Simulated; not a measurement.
# Tl4Pb2Hf2S8, BLYP: a self-consistent calculation at fixed positions

Program: an electronic-structure code (development build), plane waves with its own PAW datasets. The cell is a slab in vacuum. It was generated, and needn't be a real material.

## Input

Lengths are in Å, energies in eV and positions fractional. Keys for the starting density, mixing and convergence are left out.

```yaml
crystal:
  lattice:
    - [8.931956, 0.0, 0.0]
    - [1.954501, 6.359466, 0.0]
    - [0.0, 0.0, 23.41367672]
  atoms:
    - { symbol: Tl, position: [0.301436, 0.833934, 0.49175549] }
    - { symbol: Tl, position: [0.090308, 0.847151, 0.63222255] }
    - { symbol: Tl, position: [0.417972, 0.258717, 0.41280845] }
    - { symbol: Tl, position: [0.17843, 0.359427, 0.56530698] }
    - { symbol: Pb, position: [0.797704, 0.83122, 0.4916883] }
    - { symbol: Pb, position: [0.915373, 0.276771, 0.41734394] }
    - { symbol: Hf, position: [0.583014, 0.867274, 0.63696432] }
    - { symbol: Hf, position: [0.693652, 0.343278, 0.56471636] }
    - { symbol: S, position: [0.16999, 0.998234, 0.36303568] }
    - { symbol: S, position: [0.44465, 0.616354, 0.60466493] }
    - { symbol: S, position: [0.548597, 0.075349, 0.54064065] }
    - { symbol: S, position: [0.82393, 0.607793, 0.60278086] }
    - { symbol: S, position: [0.080304, 0.597937, 0.43337201] }
    - { symbol: S, position: [0.76358, 0.974099, 0.36905679] }
    - { symbol: S, position: [0.621007, 0.504698, 0.46479454] }
    - { symbol: S, position: [0.941641, 0.108543, 0.53356328] }
kpoints:
  mp_grid: { grid: [2, 3, 1], shift: [0.0, 0.5, 0.0] }
magnetization:
  spin_polarized: false
scf:
  occupations: { method: gaussian, width: 0.0201 }
  lower_state_search: "off"
hamiltonian:
  pseudopotentials: { kind: paw }
  xc: blyp
efield:
  axis: 3
  dipole_correction: true
  amplitude: -0.086
basis:
  ecutwfc: 420
```

## Result

- Free energy: -108505.5574 eV per cell, -6781.5973 eV per atom (its zero depends on the PAW datasets)
- Energy extrapolated to zero smearing: -108505.5540 eV per cell
- Valence electrons: 180
- k-points at the start of the run: 4
- Spin: not polarised

Electrons near each atom are the smooth valence density's integral over a sphere (radii in Å: Tl 1.40, Pb 1.40, Hf 1.40, S 1.32). The spheres may overlap, only waves up to 11 Å⁻¹ are summed, and the values aren't ionic charges.

| Atom | Electrons |
|---|---|
| Tl 1 | 11.17 |
| Tl 2 | 11.15 |
| Tl 3 | 11.11 |
| Tl 4 | 11.15 |
| Pb 5 | 11.97 |
| Pb 6 | 11.87 |
| Hf 7 | 23.82 |
| Hf 8 | 23.97 |
| S 9 | 4.97 |
| S 10 | 5.37 |
| S 11 | 5.41 |
| S 12 | 5.41 |
| S 13 | 5.06 |
| S 14 | 4.99 |
| S 15 | 5.26 |
| S 16 | 5.42 |

Long-wave Fourier components of the smooth valence density, as its integral over the cell times exp(-iG·r), in electrons:

| h k l | d, Å | Re | Im |
|---|---|---|---|
| 0 0 1 | 23.414 | -150 | 26.7 |
| 0 0 2 | 11.707 | 79.4 | -37.3 |
| 1 0 0 | 8.538 | -12.6 | 27.9 |
| 1 0 1 | 8.021 | -2.63 | -39.3 |
| 1 0 -1 | 8.021 | 20.5 | -8.64 |
| 0 0 3 | 7.805 | -6.94 | 27.8 |
| 1 0 2 | 6.898 | 17.2 | 35.4 |
| 1 0 -2 | 6.898 | -18.3 | -6.81 |
| 0 1 0 | 6.359 | 12.4 | 0.69 |
| 0 1 1 | 6.137 | -24.8 | 6.27 |
| 0 1 -1 | 6.137 | 14.4 | 2.83 |
| 1 1 0 | 6.017 | 3.16 | -6.90 |
| 0 0 4 | 5.853 | -33.8 | -7.86 |
| 1 1 1 | 5.827 | 0.21 | 0.03 |

This state isn't known to be the ground state.
